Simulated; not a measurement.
# Y4Mo2Si3C2, a composed functional: a self-consistent calculation at fixed positions

Program: an electronic-structure code (development build), plane waves with its own PAW datasets. The cell is a crystal's, with a point defect. It was generated, and needn't be a real material.

## Input

Lengths are in Å, energies in eV and positions fractional. Keys for the starting density, mixing and convergence are left out.

```yaml
crystal:
  lattice:
    - [6.935055, -0.001329, -0.008089]
    - [-0.001329, 6.95658, -0.026671]
    - [-0.004882, -0.016097, 4.214758]
  atoms:
    - { symbol: "Y", position: [0.163661, 0.674182, 0.483739] }
    - { symbol: "Y", position: [0.329634, 0.168383, 0.506771] }
    - { symbol: "Y", position: [0.848782, 0.3006, 0.480839] }
    - { symbol: "Y", position: [0.688541, 0.800705, 0.478946] }
    - { symbol: Mo, position: [0.017976, 0.000207, 0.052847] }
    - { symbol: Mo, position: [0.512505, 0.499455, 0.027015] }
    - { symbol: Si, position: [0.634431, 0.103287, 0.949647] }
    - { symbol: Si, position: [0.859057, 0.621167, 0.994983] }
    - { symbol: Si, position: [0.369144, 0.896991, 0.977961] }
    - { symbol: C, position: [0.016149, 0.016223, 0.510599] }
    - { symbol: C, position: [0.490136, 0.509254, 0.545893] }
kpoints:
  mp_grid: { grid: [3, 3, 4], shift: [0.5, 0.0, 0.0] }
magnetization:
  spin_polarized: false
scf:
  occupations: { method: fermi_dirac, width: 0.0326 }
  lower_state_search: "off"
hamiltonian:
  pseudopotentials: { kind: paw }
  xc: { exchange: rpw86, correlation: none }
basis:
  ecutwfc: 420
```

## Result

- Free energy: -27606.1394 eV per cell, -2509.6490 eV per atom (its zero depends on the PAW datasets)
- Energy extrapolated to zero smearing: -27606.1290 eV per cell
- Valence electrons: 92
- k-points at the start of the run: 19
- Spin: not polarised

Electrons near each atom are the smooth valence density's integral over a sphere (radii in Å: Y 1.40, Mo 1.40, Si 1.40, C 1.06). The spheres may overlap, only waves up to 11 Å⁻¹ are summed, and the values aren't ionic charges.

| Atom | Electrons |
|---|---|
| Y 1 | 8.97 |
| Y 2 | 9.03 |
| Y 3 | 9.03 |
| Y 4 | 9.08 |
| Mo 5 | 12.88 |
| Mo 6 | 12.72 |
| Si 7 | 3.58 |
| Si 8 | 3.57 |
| Si 9 | 3.65 |
| C 10 | 3.99 |
| C 11 | 3.83 |

Long-wave Fourier components of the smooth valence density, as its integral over the cell times exp(-iG·r), in electrons:

| h k l | d, Å | Re | Im |
|---|---|---|---|
| 0 1 0 | 6.956 | 3.13 | 2.21 |
| 1 0 0 | 6.935 | -0.11 | 1.64 |
| 1 -1 0 | 4.912 | 18.4 | -4.11 |
| 1 1 0 | 4.910 | 18.5 | -3.40 |
| 0 0 1 | 4.215 | -8.78 | -5.20 |
| 0 1 -1 | 3.617 | -0.39 | 2.31 |
| 1 0 -1 | 3.605 | -3.74 | 4.65 |
| 1 0 1 | 3.598 | -2.38 | -1.76 |
| 0 1 1 | 3.592 | 1.63 | 0.09 |
| 0 2 0 | 3.478 | 7.49 | -5.65 |
| 2 0 0 | 3.467 | 9.61 | -0.65 |
| 1 1 -1 | 3.209 | 14.8 | 2.43 |
| 1 -1 1 | 3.205 | 12.3 | -6.27 |
| 1 -1 -1 | 3.193 | 11.6 | -0.19 |

This state isn't known to be the ground state.
